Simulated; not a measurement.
# Au2Cl4, HSE06: a self-consistent calculation at fixed positions

Program: an electronic-structure code (development build), plane waves with its own PAW datasets. The cell is a known structure type with other elements put in, then strained and with its atoms displaced. It was generated, and needn't be a real material.

## Input

Lengths are in Å, energies in eV and positions fractional. Keys for the starting density, mixing and convergence are left out.

```yaml
crystal:
  lattice:
    - [3.931617, -0.003376, 0.000598]
    - [-0.002959, 3.461817, -0.002599]
    - [0.001725, -0.008559, 11.402639]
  atoms:
    - { symbol: Au, position: [0.955657, 0.476022, 0.001718] }
    - { symbol: Au, position: [0.491859, 0.968666, 0.489004] }
    - { symbol: Cl, position: [0.20915, 0.971777, 0.125359] }
    - { symbol: Cl, position: [0.325535, 0.477873, 0.642794] }
    - { symbol: Cl, position: [0.666666, 0.462542, 0.360443] }
    - { symbol: Cl, position: [0.815761, 0.99784, 0.864988] }
kpoints:
  mp_grid: { grid: [3, 4, 1], shift: [0, 0, 0] }
magnetization:
  spin_polarized: false
scf:
  occupations: { method: fermi_dirac }
hamiltonian:
  pseudopotentials: { kind: paw }
  xc: hse06
basis:
  ecutwfc: 420
```

## Result

The hybrid ran on the mesh above. Its free energy and density were then corrected to a 5×5×2 mesh, by adding the change that a PBE run showed between the two meshes.

- Free energy: -30625.4054 eV per cell, -5104.2342 eV per atom (its zero depends on the PAW datasets)
- Valence electrons: 66
- k-points at the start of the run: 7
- Spin: not polarised

Electrons near each atom are the smooth valence density's integral over a sphere (radii in Å: Au 1.40, Cl 1.28). The spheres may overlap, only waves up to 11 Å⁻¹ are summed, and the values aren't ionic charges.

| Atom | Electrons |
|---|---|
| Au 1 | 17.81 |
| Au 2 | 17.76 |
| Cl 3 | 6.20 |
| Cl 4 | 6.13 |
| Cl 5 | 6.26 |
| Cl 6 | 6.23 |

Long-wave Fourier components of the smooth valence density, as its integral over the cell times exp(-iG·r), in electrons:

| h k l | d, Å | Re | Im |
|---|---|---|---|
| 0 0 1 | 11.403 | 0.72 | -1.08 |
| 0 0 2 | 5.701 | 29.4 | 1.87 |
| 1 0 0 | 3.932 | -1.92 | 2.75 |
| 0 0 3 | 3.801 | 1.39 | -4.13 |
| 1 0 1 | 3.717 | 31.2 | 5.51 |
| 1 0 -1 | 3.716 | 31.3 | 2.65 |
| 0 1 0 | 3.462 | -0.02 | -0.17 |
| 0 1 -1 | 3.314 | -14.9 | -2.28 |
| 0 1 1 | 3.311 | -14.2 | -3.52 |
| 1 0 2 | 3.237 | -13.3 | 0.92 |
| 1 0 -2 | 3.236 | 13.6 | 4.13 |
| 0 1 -2 | 2.961 | 0.19 | -1.14 |
| 0 1 2 | 2.957 | 1.24 | 2.63 |
| 0 0 4 | 2.851 | 9.65 | 2.08 |

This state isn't known to be the ground state.
